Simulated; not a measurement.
# K2C2F4, a composed functional: a self-consistent calculation at fixed positions

Program: an electronic-structure code (development build), plane waves with its own PAW datasets. The cell is a known structure type with other elements put in, at an estimated volume, with no exact symmetry. It was generated, and needn't be a real material.

## Input

Lengths are in Å, energies in eV and positions fractional. Keys for the starting density, mixing and convergence are left out.

```yaml
crystal:
  lattice:
    - [-2.85006424, 2.86708967, 3.51245153]
    - [2.62221721, -2.81614038, 3.28032533]
    - [3.00085137, 2.96692653, -3.47003084]
  atoms:
    - { symbol: K, position: [0.264474, 0.270887, 0.020439] }
    - { symbol: K, position: [0.747225, 0.755414, 0.00893] }
    - { symbol: C, position: [0.47947, 0.976511, 0.479542] }
    - { symbol: C, position: [0.991079, 0.487565, 0.48165] }
    - { symbol: F, position: [0.645218, 0.148767, 0.795159] }
    - { symbol: F, position: [0.156502, 0.366699, 0.511145] }
    - { symbol: F, position: [0.36508, 0.856911, 0.204595] }
    - { symbol: F, position: [0.854502, 0.639857, 0.483437] }
kpoints:
  mp_grid: { grid: [4, 4, 4], shift: [0.0, 0.0, 0.0] }
magnetization:
  spin_polarized: false
scf:
  occupations: { method: fermi_dirac, width: 0.0213 }
  lower_state_search: "off"
hamiltonian:
  pseudopotentials: { kind: paw }
  xc: { exchange: { rpbe: 0.61, slater: 0.39 }, correlation: pbe }
basis:
  ecutwfc: 420
```

## Result

- Free energy: -6706.2255 eV per cell, -838.2782 eV per atom (its zero depends on the PAW datasets)
- Energy extrapolated to zero smearing: -6706.2178 eV per cell
- Valence electrons: 54
- k-points at the start of the run: 36
- Spin: not polarised

Electrons near each atom are the smooth valence density's integral over a sphere (radii in Å: K 1.40, C 1.06, F 0.96). The spheres may overlap, only waves up to 11 Å⁻¹ are summed, and the values aren't ionic charges.

| Atom | Electrons |
|---|---|
| K 1 | 7.90 |
| K 2 | 7.90 |
| C 3 | 5.85 |
| C 4 | 6.87 |
| F 5 | 6.89 |
| F 6 | 7.10 |
| F 7 | 7.10 |
| F 8 | 7.11 |

Long-wave Fourier components of the smooth valence density, as its integral over the cell times exp(-iG·r), in electrons:

| h k l | d, Å | Re | Im |
|---|---|---|---|
| 1 0 -1 | 4.473 | -1.21 | 0.51 |
| 1 0 0 | 4.458 | -1.46 | -0.07 |
| 0 1 -1 | 4.382 | -0.35 | -0.43 |
| 0 1 0 | 4.184 | -1.10 | 0.16 |
| 0 0 1 | 4.153 | -1.89 | -2.15 |
| 1 -1 0 | 3.937 | -2.62 | 0.86 |
| 1 1 -1 | 3.390 | 15.8 | -0.35 |
| 1 -1 1 | 2.914 | 8.07 | 0.11 |
| 1 -1 -1 | 2.804 | 8.46 | 0.68 |
| 1 1 -2 | 2.676 | -19.1 | 0.00 |
| 2 0 -1 | 2.648 | -19.9 | -0.21 |
| 1 1 0 | 2.579 | -19.2 | 0.43 |
| 0 2 -1 | 2.497 | -18.7 | 0.21 |
| 0 1 -2 | 2.477 | -13.4 | 0.70 |

This state isn't known to be the ground state.
